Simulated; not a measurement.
# Cu2Ga2Se4, r2SCAN: a self-consistent calculation at fixed positions

Program: an electronic-structure code (development build), plane waves with its own PAW datasets. The cell is a known structure type with other elements put in, at an estimated volume. It was generated, and needn't be a real material.

## Input

Lengths are in Å, energies in eV and positions fractional. Keys for the starting density, mixing and convergence are left out.

```yaml
crystal:
  lattice:
    - [0.0, 5.606769, 0.0]
    - [5.606769, 0.0, 0.0]
    - [2.803385, 2.803385, -5.491161]
  atoms:
    - { symbol: Cu, position: [0.0, 0.0, 0.0], spin: 1.0 }
    - { symbol: Cu, position: [0.75, 0.25, 0.5], spin: 1.0 }
    - { symbol: Ga, position: [0.5, 0.5, 0.0] }
    - { symbol: Ga, position: [0.25, 0.75, 0.5] }
    - { symbol: Se, position: [0.375, 0.37885, 0.75] }
    - { symbol: Se, position: [0.62115, 0.125, 0.25] }
    - { symbol: Se, position: [0.875, 0.87115, 0.75] }
    - { symbol: Se, position: [0.12885, 0.625, 0.25] }
kpoints:
  mp_grid: { grid: [4, 4, 4], shift: [0.0, 0.0, 0.5] }
magnetization:
  spin_polarized: true
scf:
  occupations: { method: fermi_dirac, width: 0.028 }
hamiltonian:
  pseudopotentials: { kind: paw }
  xc: r2scan
basis:
  ecutwfc: 500
```

## Result

- Free energy: -42760.0778 eV per cell, -5345.0097 eV per atom (its zero depends on the PAW datasets)
- Energy extrapolated to zero smearing: -42760.0778 eV per cell
- Valence electrons: 128
- k-points at the start of the run: 11
- Spin: collinear, with every site's spin moment under 0.01 μB

Electrons near each atom are the smooth valence density's integral over a sphere (radii in Å: Cu 1.40, Ga 1.40, Se 1.40). The spheres may overlap, only waves up to 11 Å⁻¹ are summed, and the values aren't ionic charges.

| Atom | Electrons |
|---|---|
| Cu 1 | 18.54 |
| Cu 2 | 18.54 |
| Ga 3 | 12.13 |
| Ga 4 | 12.13 |
| Se 5 | 15.17 |
| Se 6 | 15.17 |
| Se 7 | 15.17 |
| Se 8 | 15.17 |

Long-wave Fourier components of the smooth valence density, as its integral over the cell times exp(-iG·r), in electrons:

| h k l | d, Å | Re | Im |
|---|---|---|---|
| 0 1 1 | 4.994 | 5.59 | 5.59 |
| 1 0 1 | 4.994 | 5.59 | -5.59 |
| 0 1 0 | 4.994 | 5.59 | -5.59 |
| 1 0 0 | 4.994 | 5.59 | 5.59 |
| 1 1 2 | 3.214 | 48.8 | -45.5 |
| 1 1 0 | 3.214 | 48.8 | 45.5 |
| 1 -1 1 | 3.214 | 48.8 | 45.5 |
| 1 -1 -1 | 3.214 | 48.8 | -45.5 |
| 0 1 2 | 3.065 | 6.05 | -6.05 |
| 0 1 -1 | 3.065 | 6.05 | 6.05 |
| 1 0 2 | 3.065 | 6.05 | 6.05 |
| 1 0 -1 | 3.065 | 6.05 | -6.05 |
| 0 2 1 | 2.803 | 4.12 | 0.00 |
| 2 0 1 | 2.803 | 4.12 | 0.00 |

This state isn't known to be the ground state.
